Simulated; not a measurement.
# Ce4As4Rh3, a composed functional: a self-consistent calculation at fixed positions

Program: an electronic-structure code (development build), plane waves with its own PAW datasets. The cell is a crystal's, with a point defect. It was generated, and needn't be a real material.

## Input

Lengths are in Å, energies in eV and positions fractional. Keys for the starting density, mixing and convergence are left out.

```yaml
crystal:
  lattice:
    - [7.567532, 0.001358, 0.023876]
    - [0.000776, 4.346478, 0.002151]
    - [0.023338, 0.003677, 7.401722]
  atoms:
    - { symbol: Ce, position: [0.001904, 0.259371, 0.733204] }
    - { symbol: Ce, position: [0.501464, 0.737405, 0.227181] }
    - { symbol: Ce, position: [0.498132, 0.270481, 0.778636] }
    - { symbol: Ce, position: [0.0008, 0.751752, 0.270983] }
    - { symbol: As, position: [0.233171, 0.252651, 0.084224] }
    - { symbol: As, position: [0.264967, 0.730589, 0.591327] }
    - { symbol: As, position: [0.743462, 0.233531, 0.411199] }
    - { symbol: As, position: [0.765225, 0.761907, 0.912742] }
    - { symbol: Rh, position: [0.275922, 0.24158, 0.426817] }
    - { symbol: Rh, position: [0.220422, 0.749695, 0.915686] }
    - { symbol: Rh, position: [0.769231, 0.249779, 0.081206] }
kpoints:
  mp_grid: { grid: [3, 4, 3], shift: [0.5, 0.5, 0.0] }
magnetization:
  spin_polarized: false
scf:
  occupations: { method: fermi_dirac }
  lower_state_search: "off"
hamiltonian:
  pseudopotentials: { kind: paw }
  xc:
    exchange: { pbe: { weight: 1.0, kappa: 0.912, mu: 0.1668 } }
    correlation: { pbe: { weight: 1.0, beta: 0.0301 } }
basis:
  ecutwfc: 420
```

## Result

- Free energy: -64707.0766 eV per cell, -5882.4615 eV per atom (its zero depends on the PAW datasets)
- Energy extrapolated to zero smearing: -64706.7824 eV per cell
- Valence electrons: 159
- k-points at the start of the run: 18
- Spin: not polarised

Electrons near each atom are the smooth valence density's integral over a sphere (radii in Å: Ce 1.40, As 1.40, Rh 1.40). The spheres may overlap, only waves up to 11 Å⁻¹ are summed, and the values aren't ionic charges.

| Atom | Electrons |
|---|---|
| Ce 1 | 9.37 |
| Ce 2 | 9.34 |
| Ce 3 | 9.34 |
| Ce 4 | 9.35 |
| As 5 | 14.36 |
| As 6 | 14.43 |
| As 7 | 14.20 |
| As 8 | 14.28 |
| Rh 9 | 16.39 |
| Rh 10 | 16.46 |
| Rh 11 | 16.43 |

Long-wave Fourier components of the smooth valence density, as its integral over the cell times exp(-iG·r), in electrons:

| h k l | d, Å | Re | Im |
|---|---|---|---|
| 1 0 0 | 7.567 | 3.17 | -15.5 |
| 0 0 1 | 7.402 | 14.4 | -6.32 |
| 1 0 1 | 5.308 | 13.7 | 14.1 |
| 1 0 -1 | 5.275 | -3.88 | 11.7 |
| 0 1 0 | 4.346 | -0.68 | -13.6 |
| 2 0 0 | 3.784 | -56.0 | 3.24 |
| 1 1 0 | 3.770 | 13.3 | 5.13 |
| 1 -1 0 | 3.768 | -11.2 | 0.95 |
| 0 1 1 | 3.750 | -17.4 | 8.89 |
| 0 1 -1 | 3.746 | 17.3 | 12.7 |
| 0 0 2 | 3.701 | 17.1 | 11.1 |
| 2 0 1 | 3.378 | -7.79 | -0.99 |
| 1 1 1 | 3.365 | -7.69 | 3.85 |
| 1 -1 1 | 3.361 | 6.76 | -4.98 |

This state isn't known to be the ground state.
